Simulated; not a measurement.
# O8Lu2V2, PBE with spin-orbit coupling: a self-consistent calculation at fixed positions

Program: an electronic-structure code (development build), plane waves with its own PAW datasets. The cell matches entry 1527817 of the Crystallography Open Database, at 1.000 times its volume per atom.

## Input

Lengths are in Å, energies in eV and positions fractional. Keys for the starting density, mixing and convergence are left out.

```yaml
crystal:
  lattice:
    - [-3.505, 3.505, 3.095]
    - [3.505, -3.505, 3.095]
    - [3.505, 3.505, -3.095]
  atoms:
    - { symbol: O, position: [0.54, 0.35, 0.19] }
    - { symbol: O, position: [0.1, 0.41, 0.31] }
    - { symbol: O, position: [0.16, 0.35, 0.81] }
    - { symbol: O, position: [0.1, 0.79, 0.69] }
    - { symbol: O, position: [0.21, 0.9, 0.31] }
    - { symbol: O, position: [0.65, 0.46, 0.81] }
    - { symbol: O, position: [0.59, 0.9, 0.69] }
    - { symbol: O, position: [0.65, 0.84, 0.19] }
    - { symbol: Lu, position: [0.0, 0.0, 0.0] }
    - { symbol: Lu, position: [0.75, 0.25, 0.5] }
    - { symbol: V, position: [0.5, 0.5, 0.0] }
    - { symbol: V, position: [0.25, 0.75, 0.5] }
kpoints:
  mp_grid: { grid: [4, 4, 4], shift: [0.5, 0.5, 0.5] }
magnetization:
  noncollinear: true
  spin_orbit: true
scf:
  occupations: { method: gaussian, width: 0.1964 }
hamiltonian:
  pseudopotentials: { kind: paw_fr }
  xc: pbe
basis:
  ecutwfc: 420
```

## Result

- Free energy: -39877.5920 eV per cell, -3323.1327 eV per atom (its zero depends on the PAW datasets)
- Energy extrapolated to zero smearing: -39877.5920 eV per cell
- Valence electrons: 124
- k-points at the start of the run: 11
- Spin: spinor wavefunctions, with every site's spin moment under 0.01 μB

Electrons near each atom are the smooth valence density's integral over a sphere (radii in Å: O 0.95, Lu 1.40, V 1.40). The spheres may overlap, only waves up to 11 Å⁻¹ are summed, and the values aren't ionic charges.

| Atom | Electrons |
|---|---|
| O 1 | 5.84 |
| O 2 | 5.84 |
| O 3 | 5.84 |
| O 4 | 5.84 |
| O 5 | 5.84 |
| O 6 | 5.84 |
| O 7 | 5.84 |
| O 8 | 5.84 |
| Lu 9 | 22.86 |
| Lu 10 | 22.86 |
| V 11 | 16.28 |
| V 12 | 16.28 |

Long-wave Fourier components of the smooth valence density, as its integral over the cell times exp(-iG·r), in electrons:

| h k l | d, Å | Re | Im |
|---|---|---|---|
| 0 1 0 | 4.640 | 7.18 | -7.18 |
| 0 1 -1 | 4.640 | 7.18 | 7.18 |
| 1 0 0 | 4.640 | 7.18 | 7.18 |
| 1 0 -1 | 4.640 | 7.18 | -7.18 |
| 1 -1 1 | 3.505 | 60.4 | 0.00 |
| 1 -1 -1 | 3.505 | 60.4 | 0.00 |
| 0 1 1 | 2.797 | 2.88 | 2.88 |
| 0 1 -2 | 2.797 | 2.88 | -2.88 |
| 1 0 1 | 2.797 | 2.88 | -2.88 |
| 1 0 -2 | 2.797 | 2.88 | 2.88 |
| 1 -2 0 | 2.797 | 2.88 | -2.88 |
| 1 -2 1 | 2.797 | 2.88 | 2.88 |
| 2 -1 0 | 2.797 | 2.88 | -2.88 |
| 2 -1 -1 | 2.797 | 2.88 | 2.88 |

This state isn't known to be the ground state.
